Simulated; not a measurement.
# Zn2In4S8, r2SCAN: a self-consistent calculation at fixed positions

Program: an electronic-structure code (development build), plane waves with its own PAW datasets. The cell is a known structure type with other elements put in, then strained and with its atoms displaced. It was generated, and needn't be a real material.

## Input

Lengths are in Å, energies in eV and positions fractional. Keys for the starting density, mixing and convergence are left out.

```yaml
crystal:
  lattice:
    - [0.322523, 5.346527, 5.283011]
    - [5.354898, 0.343328, 5.262206]
    - [5.496187, 5.467011, 0.202038]
  atoms:
    - { symbol: Zn, position: [0.972563, 0.98412, 0.993338] }
    - { symbol: Zn, position: [0.250691, 0.241891, 0.240376] }
    - { symbol: In, position: [0.622918, 0.619452, 0.626731] }
    - { symbol: In, position: [0.102211, 0.611297, 0.647925] }
    - { symbol: In, position: [0.626621, 0.638086, 0.10797] }
    - { symbol: In, position: [0.607622, 0.136874, 0.630543] }
    - { symbol: S, position: [0.403619, 0.385921, 0.370336] }
    - { symbol: S, position: [0.402927, 0.861652, 0.858835] }
    - { symbol: S, position: [0.416576, 0.374291, 0.827637] }
    - { symbol: S, position: [0.855212, 0.417853, 0.869908] }
    - { symbol: S, position: [0.880706, 0.39037, 0.378738] }
    - { symbol: S, position: [0.880051, 0.83912, 0.865393] }
    - { symbol: S, position: [0.393616, 0.814613, 0.37846] }
    - { symbol: S, position: [0.856211, 0.881423, 0.389756] }
kpoints:
  mp_grid: { grid: [3, 3, 3], shift: [0.0, 0.5, 0.5] }
magnetization:
  spin_polarized: false
scf:
  occupations: { method: fermi_dirac }
  lower_state_search: "off"
hamiltonian:
  pseudopotentials: { kind: paw }
  xc: r2scan
basis:
  ecutwfc: 500
```

## Result

- Free energy: -36353.0771 eV per cell, -2596.6484 eV per atom (its zero depends on the PAW datasets)
- Energy extrapolated to zero smearing: -36353.0771 eV per cell
- Valence electrons: 124
- k-points at the start of the run: 14
- Spin: not polarised

Electrons near each atom are the smooth valence density's integral over a sphere (radii in Å: Zn 1.40, In 1.40, S 1.32). The spheres may overlap, only waves up to 11 Å⁻¹ are summed, and the values aren't ionic charges.

| Atom | Electrons |
|---|---|
| Zn 1 | 11.08 |
| Zn 2 | 11.20 |
| In 3 | 11.65 |
| In 4 | 11.70 |
| In 5 | 11.77 |
| In 6 | 11.64 |
| S 7 | 5.47 |
| S 8 | 5.50 |
| S 9 | 5.61 |
| S 10 | 5.62 |
| S 11 | 5.50 |
| S 12 | 5.62 |
| S 13 | 5.51 |
| S 14 | 5.42 |

Long-wave Fourier components of the smooth valence density, as the integral over the cell of the density times exp(-iG·r), in electrons:

| h k l | d, Å | Re | Im |
|---|---|---|---|
| 1 1 1 | 6.362 | -8.46 | -4.90 |
| 0 0 1 | 6.043 | -4.25 | 9.31 |
| 1 0 0 | 5.866 | -7.64 | 10.1 |
| 0 1 0 | 5.833 | -8.95 | 8.35 |
| 0 1 1 | 5.247 | 0.36 | 0.68 |
| 1 0 1 | 5.217 | -0.29 | 1.39 |
| 1 1 0 | 5.166 | -3.02 | 1.88 |
| 1 1 2 | 3.872 | 18.3 | 1.62 |
| 2 1 1 | 3.748 | 17.9 | 5.84 |
| 1 2 1 | 3.741 | 18.9 | 4.16 |
| 1 0 -1 | 3.624 | 19.1 | 1.71 |
| 0 1 -1 | 3.598 | 18.6 | 5.22 |
| 1 -1 0 | 3.548 | 18.7 | -2.07 |
| 1 2 2 | 3.279 | 18.5 | -14.0 |

This state isn't known to be the ground state.
